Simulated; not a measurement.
# Ce2, a composed functional: a self-consistent calculation at fixed positions

Program: an electronic-structure code (development build), plane waves with its own PAW datasets. The cell matches entry 1533274 of the Crystallography Open Database, at 1.000 times its volume per atom.

## Input

Lengths are in Å, energies in eV and positions fractional. Keys for the starting density, mixing and convergence are left out.

```yaml
crystal:
  lattice:
    - [1.547, 3.0035, 0.0]
    - [1.547, -3.0035, 0.0]
    - [0.0, 0.0, -5.246]
  atoms:
    - { symbol: Ce, position: [0.105, 0.895, 0.75] }
    - { symbol: Ce, position: [0.895, 0.105, 0.25] }
kpoints:
  mp_grid: { grid: [4, 4, 2], shift: [0, 0, 0] }
magnetization:
  spin_polarized: false
scf:
  occupations: { method: methfessel_paxton, width: 0.1412 }
hamiltonian:
  pseudopotentials: { kind: paw }
  xc:
    exchange: pbe
    correlation: pbe
    exx: [{ coeff: 0.307, omega: 1.173 }, { coeff: 0.135 }]
basis:
  ecutwfc: 420
```

## Result

The hybrid ran on the mesh above. Its free energy and density were then corrected to a 6×6×4 mesh, by adding the change that a PBE run showed between the two meshes.

- Free energy: -13156.7837 eV per cell, -6578.3918 eV per atom (its zero depends on the PAW datasets)
- Valence electrons: 24
- k-points at the start of the run: 14
- Spin: not polarised

Electrons near each atom are the smooth valence density's integral over a sphere (radii in Å: Ce 1.40). The spheres may overlap, only waves up to 11 Å⁻¹ are summed, and the values aren't ionic charges.

| Atom | Electrons |
|---|---|
| Ce 1 | 9.67 |
| Ce 2 | 9.67 |

Long-wave Fourier components of the smooth valence density, as its integral over the cell times exp(-iG·r), in electrons:

| h k l | d, Å | Re | Im |
|---|---|---|---|
| 1 -1 0 | 3.003 | 2.30 | 0.00 |
| 0 1 0 | 2.751 | 5.99 | 0.00 |
| 1 0 0 | 2.751 | 5.99 | 0.00 |
| 0 0 2 | 2.623 | -6.65 | 0.00 |
| 1 -1 1 | 2.607 | 6.32 | 0.00 |
| 1 -1 -1 | 2.607 | -6.32 | 0.00 |
| 0 1 1 | 2.436 | -3.38 | 0.00 |
| 0 1 -1 | 2.436 | 3.38 | 0.00 |
| 1 0 1 | 2.436 | 3.38 | 0.00 |
| 1 0 -1 | 2.436 | -3.38 | 0.00 |
| 1 -1 2 | 1.976 | -0.61 | 0.00 |
| 1 -1 -2 | 1.976 | -0.61 | 0.00 |
| 0 1 2 | 1.898 | -1.60 | 0.00 |
| 0 1 -2 | 1.898 | -1.60 | 0.00 |

This state isn't known to be the ground state.
